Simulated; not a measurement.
# O6Ti2Ba2, r2SCAN +U: a self-consistent calculation at fixed positions

Program: an electronic-structure code (development build), plane waves with its own PAW datasets. The cell matches entry 1542189 of the Crystallography Open Database, at 1.026 times its volume per atom.

## Input

Lengths are in Å, energies in eV and positions fractional. Keys for the starting density, mixing and convergence are left out.

```yaml
crystal:
  lattice:
    - [4.11700021, 4.11700021, 0.0]
    - [4.11700021, -4.11700021, 0.0]
    - [0.0, 0.0, 4.11700021]
  atoms:
    - { symbol: O, position: [0.0, 0.0, 0.5], spin: 0.6 }
    - { symbol: O, position: [0.5, 0.5, 0.5], spin: 0.6 }
    - { symbol: O, position: [0.25, 0.25, 0.0], spin: 0.6 }
    - { symbol: O, position: [0.75, 0.75, 0.0], spin: 0.6 }
    - { symbol: O, position: [0.25, 0.75, 0.0], spin: 0.6 }
    - { symbol: O, position: [0.75, 0.25, 0.0], spin: 0.6 }
    - { symbol: Ti, position: [0.0, 0.5, 0.5], spin: 0.63 }
    - { symbol: Ti, position: [0.5, 0.0, 0.5], spin: -0.63 }
    - { symbol: Ba, position: [0.0, 0.0, 0.0], spin: 0.6 }
    - { symbol: Ba, position: [0.5, 0.5, 0.0], spin: 0.6 }
kpoints:
  mp_grid: { grid: [3, 3, 5], shift: [0.5, 0.5, 0.0] }
magnetization:
  spin_polarized: true
scf:
  occupations: { method: gaussian, width: 0.0295 }
  lower_state_search: "off"
hamiltonian:
  pseudopotentials: { kind: paw }
  xc: r2scan
  hubbard:
    projectors: all-electron-ortho-atomic
    sites:
      - { species: Ti, l: d, u_eff: 4.06 }
      - { species: O, l: p, u_eff: 3.57 }
basis:
  ecutwfc: 500
```

## Result

- Free energy: -20324.8563 eV per cell, -2032.4856 eV per atom (its zero depends on the PAW datasets)
- Valence electrons: 80
- Spin: collinear
- Total spin moment of the cell: about 2.4 μB

Electrons near each atom are the smooth valence density's integral over a sphere (radii in Å: O 0.95, Ti 1.40, Ba 1.40). The spheres may overlap, only waves up to 11 Å⁻¹ are summed, and the values aren't ionic charges. The spin moments are the program's own, from other spheres that don't overlap.

| Atom | Electrons | Spin moment, μB |
|---|---|---|
| O 1 | 5.79 | 0.35 |
| O 2 | 5.79 | 0.35 |
| O 3 | 5.80 | 0.26 |
| O 4 | 5.80 | 0.26 |
| O 5 | 5.80 | 0.26 |
| O 6 | 5.80 | 0.26 |
| Ti 7 | 10.11 | 1.79 |
| Ti 8 | 10.11 | -1.81 |
| Ba 9 | 8.54 | 0.25 |
| Ba 10 | 8.54 | 0.25 |

Long-wave Fourier components of the smooth valence density, as its integral over the cell times exp(-iG·r), in electrons:

| h k l | d, Å | Re | Im |
|---|---|---|---|
| 0 0 1 | 4.117 | 4.36 | 0.00 |
| 1 1 0 | 4.117 | 4.32 | 0.00 |
| 1 -1 0 | 4.117 | 4.32 | 0.00 |
| 0 2 0 | 2.911 | 11.6 | 0.00 |
| 1 1 1 | 2.911 | 11.7 | 0.00 |
| 1 1 -1 | 2.911 | 11.7 | 0.00 |
| 1 -1 1 | 2.911 | 11.7 | 0.00 |
| 1 -1 -1 | 2.911 | 11.7 | 0.00 |
| 2 0 0 | 2.911 | 11.6 | 0.00 |
| 0 2 1 | 2.377 | -30.6 | 0.00 |
| 0 2 -1 | 2.377 | -30.6 | 0.00 |
| 2 0 1 | 2.377 | -30.6 | 0.00 |
| 2 0 -1 | 2.377 | -30.6 | 0.00 |
| 0 0 2 | 2.058 | 31.9 | 0.00 |

This state isn't known to be the ground state.
